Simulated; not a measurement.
# NOH2, a composed functional: a self-consistent calculation at fixed positions

Program: an electronic-structure code (development build), plane waves with its own PAW datasets. The system is an isolated atom, molecule or cluster in a periodic box.

## Input

Lengths are in Å, energies in eV and positions fractional. Keys for the starting density, mixing and convergence are left out.

```yaml
crystal:
  lattice:
    - [9.818797, 0.0, 0.0]
    - [0.0, 8.369143, 0.0]
    - [0.0, 0.0, 9.134291]
  atoms:
    - { symbol: "N", position: [0.5014564, 0.450972592, 0.524682343] }
    - { symbol: O, position: [0.407595724, 0.549027408, 0.587536468], spin: 1.0 }
    - { symbol: H, position: [0.592404276, 0.495370266, 0.551656067] }
    - { symbol: H, position: [0.487983372, 0.464598282, 0.412463532] }
kpoints:
  mp_grid: { grid: [1, 1, 1], shift: [0.0, 0.0, 0.0] }
magnetization:
  spin_polarized: true
scf:
  occupations: { method: fermi_dirac }
hamiltonian:
  pseudopotentials: { kind: paw }
  xc: { exchange: pbe, correlation: lda }
basis:
  ecutwfc: 420
```

## Result

- Free energy: -995.9479 eV per cell, -248.9870 eV per atom (its zero depends on the PAW datasets)
- Energy extrapolated to zero smearing: -995.9477 eV per cell
- Valence electrons: 13
- k-points at the start of the run: 1
- Spin: collinear
- Total spin moment of the cell: about 1.0 μB

Electrons near each atom are the smooth valence density's integral over a sphere (radii in Å: N 1.02, O 0.95, H 0.66). The spheres may overlap, only waves up to 11 Å⁻¹ are summed, and the values aren't ionic charges. The spin moments are the program's own, from other spheres that don't overlap.

| Atom | Electrons | Spin moment, μB |
|---|---|---|
| N 1 | 5.52 | 0.08 |
| O 2 | 5.65 | 0.41 |
| H 3 | 1.00 | 0.01 |
| H 4 | 0.93 | 0.01 |

Long-wave Fourier components of the smooth valence density, as its integral over the cell times exp(-iG·r), in electrons:

| h k l | d, Å | Re | Im |
|---|---|---|---|
| 1 0 0 | 9.819 | -11.4 | -2.92 |
| 0 0 1 | 9.134 | -11.3 | 3.75 |
| 0 1 0 | 8.369 | -11.7 | 0.12 |
| 1 0 1 | 6.688 | 11.5 | -0.75 |
| 1 0 -1 | 6.688 | 8.44 | 5.42 |
| 1 1 0 | 6.369 | 11.3 | 2.79 |
| 1 -1 0 | 6.369 | 9.28 | 2.47 |
| 0 1 1 | 6.171 | 9.47 | -3.29 |
| 0 1 -1 | 6.171 | 11.0 | 3.49 |
| 1 1 1 | 5.225 | -10.6 | 0.85 |
| 1 1 -1 | 5.225 | -9.06 | -5.71 |
| 1 -1 1 | 5.225 | -10.2 | 0.50 |
| 1 -1 -1 | 5.225 | -6.20 | -4.06 |
| 2 0 0 | 4.909 | 7.45 | 4.33 |

This state isn't known to be the ground state.
